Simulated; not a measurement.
# LaGa6, r2SCAN with spin-orbit coupling: a self-consistent calculation at fixed positions

Program: an electronic-structure code (development build), plane waves with its own PAW datasets. The cell is a known structure type with other elements put in, at an estimated volume. It was generated, and needn't be a real material.

## Input

Lengths are in Å, energies in eV and positions fractional. Keys for the starting density, mixing and convergence are left out.

```yaml
crystal:
  lattice:
    - [5.168121, 0.0, 0.0]
    - [0.0, 5.168121, 0.0]
    - [0.0, 0.0, 5.168121]
  atoms:
    - { symbol: La, position: [0.0, 0.0, 0.0] }
    - { symbol: Ga, position: [0.19854, 0.5, 0.5] }
    - { symbol: Ga, position: [0.5, 0.19854, 0.5] }
    - { symbol: Ga, position: [0.80146, 0.5, 0.5] }
    - { symbol: Ga, position: [0.5, 0.80146, 0.5] }
    - { symbol: Ga, position: [0.5, 0.5, 0.19854] }
    - { symbol: Ga, position: [0.5, 0.5, 0.80146] }
kpoints:
  mp_grid: { grid: [4, 4, 4], shift: [0.5, 0.5, 0.5] }
magnetization:
  noncollinear: true
  spin_orbit: true
scf:
  occupations: { method: fermi_dirac }
hamiltonian:
  pseudopotentials: { kind: paw_fr }
  xc: r2scan
basis:
  ecutwfc: 500
```

## Result

- Free energy: -28970.8740 eV per cell, -4138.6963 eV per atom (its zero depends on the PAW datasets)
- Energy extrapolated to zero smearing: -28970.8308 eV per cell
- Valence electrons: 89
- k-points at the start of the run: 4
- Spin: spinor wavefunctions, with every site's spin moment under 0.01 μB

Electrons near each atom are the smooth valence density's integral over a sphere (radii in Å: La 1.40, Ga 1.40). The spheres may overlap, only waves up to 11 Å⁻¹ are summed, and the values aren't ionic charges.

| Atom | Electrons |
|---|---|
| La 1 | 8.11 |
| Ga 2 | 13.28 |
| Ga 3 | 13.28 |
| Ga 4 | 13.28 |
| Ga 5 | 13.28 |
| Ga 6 | 13.28 |
| Ga 7 | 13.28 |

Long-wave Fourier components of the smooth valence density, as its integral over the cell times exp(-iG·r), in electrons:

| h k l | d, Å | Re | Im |
|---|---|---|---|
| 0 0 1 | 5.168 | -30.8 | 0.00 |
| 0 1 0 | 5.168 | -30.8 | 0.00 |
| 1 0 0 | 5.168 | -30.8 | 0.00 |
| 0 1 1 | 3.654 | 12.5 | 0.00 |
| 0 1 -1 | 3.654 | 12.5 | 0.00 |
| 1 0 1 | 3.654 | 12.5 | 0.00 |
| 1 0 -1 | 3.654 | 12.5 | 0.00 |
| 1 1 0 | 3.654 | 12.5 | 0.00 |
| 1 -1 0 | 3.654 | 12.5 | 0.00 |
| 1 1 1 | 2.984 | 21.3 | 0.00 |
| 1 1 -1 | 2.984 | 21.3 | 0.00 |
| 1 -1 1 | 2.984 | 21.3 | 0.00 |
| 1 -1 -1 | 2.984 | 21.3 | 0.00 |
| 0 0 2 | 2.584 | 23.1 | 0.00 |

This state isn't known to be the ground state.
